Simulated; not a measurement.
# CuO2Ca2Br2, r2SCAN +U: a self-consistent calculation at fixed positions

Program: an electronic-structure code (development build), plane waves with its own PAW datasets. The cell matches entry 2002175 of the Crystallography Open Database, at 1.023 times its volume per atom.

## Input

Lengths are in Å, energies in eV and positions fractional. Keys for the starting density, mixing and convergence are left out.

```yaml
crystal:
  lattice:
    - [-1.95201563, 1.95201563, 8.6966704]
    - [1.95201563, -1.95201563, 8.6966704]
    - [1.95201563, 1.95201563, -8.6966704]
  atoms:
    - { symbol: Cu, position: [0.0, 0.0, 0.0] }
    - { symbol: O, position: [0.5, 0.0, 0.5] }
    - { symbol: O, position: [0.0, 0.5, 0.5] }
    - { symbol: Ca, position: [0.4097, 0.4097, 0.0] }
    - { symbol: Ca, position: [0.5903, 0.5903, 0.0] }
    - { symbol: Br, position: [0.1707, 0.1707, 0.0] }
    - { symbol: Br, position: [0.8293, 0.8293, 0.0] }
kpoints:
  mp_grid: { grid: [5, 5, 6], shift: [0.5, 0.5, 0.5] }
magnetization:
  spin_polarized: true
scf:
  occupations: { method: fermi_dirac }
hamiltonian:
  pseudopotentials: { kind: paw }
  xc: r2scan
  hubbard:
    projectors: all-electron-ortho-atomic
    sites: [{ species: Cu, l: d, u_eff: 6.15 }]
total_charge: 2
basis:
  ecutwfc: 500
```

## Result

- Free energy: -17016.7317 eV per cell, -2430.9617 eV per atom (its zero depends on the PAW datasets)
- Energy extrapolated to zero smearing: -17016.6442 eV per cell
- Valence electrons: 63
- k-points at the start of the run: 45
- Spin: collinear
- Total spin moment of the cell: about 0.9 μB

Electrons near each atom are the smooth valence density's integral over a sphere (radii in Å: Cu 1.40, O 0.95, Ca 1.40, Br 1.40). The spheres may overlap, only waves up to 11 Å⁻¹ are summed, and the values aren't ionic charges. The spin moments are the program's own, from other spheres that don't overlap.

| Atom | Electrons | Spin moment, μB |
|---|---|---|
| Cu 1 | 18.81 | -0.64 |
| O 2 | 5.61 | 0.24 |
| O 3 | 5.61 | 0.24 |
| Ca 4 | 8.34 | 0.00 |
| Ca 5 | 8.34 | 0.00 |
| Br 6 | 5.78 | 0.48 |
| Br 7 | 5.78 | 0.48 |

Eigenvalues of the Hubbard occupation matrices (spin up; spin down):

- Cu 1 3d: 0.28 0.99 1.00 1.00 1.00; 0.93 0.97 1.00 1.00 1.00

Long-wave Fourier components of the smooth valence density, as its integral over the cell times exp(-iG·r), in electrons:

| h k l | d, Å | Re | Im |
|---|---|---|---|
| 1 1 -1 | 8.697 | 30.6 | 0.00 |
| 2 2 -2 | 4.348 | 14.0 | 0.00 |
| 0 1 0 | 3.809 | 8.29 | 0.00 |
| 0 1 -1 | 3.809 | 8.29 | 0.00 |
| 1 0 0 | 3.809 | 8.29 | 0.00 |
| 1 0 -1 | 3.809 | 8.29 | 0.00 |
| 1 2 -1 | 3.238 | 9.91 | 0.00 |
| 1 2 -2 | 3.238 | 9.91 | 0.00 |
| 2 1 -1 | 3.238 | 9.91 | 0.00 |
| 2 1 -2 | 3.238 | 9.91 | 0.00 |
| 3 3 -3 | 2.899 | 17.5 | 0.00 |
| 0 0 1 | 2.761 | 20.3 | 0.00 |
| 1 -1 0 | 2.761 | 20.3 | 0.00 |
| 0 2 -1 | 2.631 | 7.41 | 0.00 |

This state isn't known to be the ground state.
